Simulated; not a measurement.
# Zr4Ir4, r2SCAN: a self-consistent calculation at fixed positions

Program: an electronic-structure code (development build), plane waves with its own PAW datasets. The cell is a slab in vacuum. It was generated, and needn't be a real material.

## Input

Lengths are in Å, energies in eV and positions fractional. Keys for the starting density, mixing and convergence are left out.

```yaml
crystal:
  lattice:
    - [3.333762, 0.0, 0.0]
    - [-0.005067, 3.323756, 0.0]
    - [0.0, 0.0, 23.864353]
  atoms:
    - { symbol: Zr, position: [0.504571, 0.593174, 0.098023] }
    - { symbol: Zr, position: [0.524447, 0.489629, 0.239822] }
    - { symbol: Zr, position: [0.566895, 0.481153, 0.372122] }
    - { symbol: Zr, position: [0.489775, 0.426723, 0.535749] }
    - { symbol: Ir, position: [0.9908, 0.078083, 0.034769] }
    - { symbol: Ir, position: [0.986878, 0.943834, 0.186711] }
    - { symbol: Ir, position: [0.019726, 0.042742, 0.302294] }
    - { symbol: Ir, position: [0.98278, 0.072434, 0.459965] }
kpoints:
  mp_grid: { grid: [5, 5, 1], shift: [0.0, 0.0, 0.0] }
magnetization:
  spin_polarized: false
scf:
  occupations: { method: fermi_dirac }
  lower_state_search: "off"
hamiltonian:
  pseudopotentials: { kind: paw }
  xc: r2scan
basis:
  ecutwfc: 500
```

## Result

- Free energy: -64576.6895 eV per cell, -8072.0862 eV per atom (its zero depends on the PAW datasets)
- Energy extrapolated to zero smearing: -64576.5600 eV per cell
- Valence electrons: 116
- k-points at the start of the run: 13
- Spin: not polarised

Electrons near each atom are the smooth valence density's integral over a sphere (radii in Å: Zr 1.40, Ir 1.40). The spheres may overlap, only waves up to 11 Å⁻¹ are summed, and the values aren't ionic charges.

| Atom | Electrons |
|---|---|
| Zr 1 | 9.97 |
| Zr 2 | 10.43 |
| Zr 3 | 9.95 |
| Zr 4 | 9.85 |
| Ir 5 | 15.80 |
| Ir 6 | 16.21 |
| Ir 7 | 16.19 |
| Ir 8 | 15.81 |

Long-wave Fourier components of the smooth valence density, as its integral over the cell times exp(-iG·r), in electrons:

| h k l | d, Å | Re | Im |
|---|---|---|---|
| 0 0 1 | 23.864 | -8.10 | -63.8 |
| 0 0 2 | 11.932 | 7.11 | -6.43 |
| 0 0 3 | 7.955 | -5.84 | -6.18 |
| 0 0 4 | 5.966 | 19.1 | -10.3 |
| 0 0 5 | 4.773 | -3.41 | -13.1 |
| 0 0 6 | 3.977 | 6.68 | -10.9 |
| 0 0 7 | 3.409 | -4.40 | -16.9 |
| 1 0 0 | 3.334 | 18.3 | 4.96 |
| 0 1 0 | 3.324 | 16.1 | -9.56 |
| 1 0 1 | 3.302 | 8.55 | -13.3 |
| 1 0 -1 | 3.302 | 2.21 | 11.3 |
| 0 1 1 | 3.292 | 5.65 | -2.42 |
| 0 1 -1 | 3.292 | 5.48 | 19.2 |
| 1 0 2 | 3.211 | 0.42 | 3.59 |

This state isn't known to be the ground state.
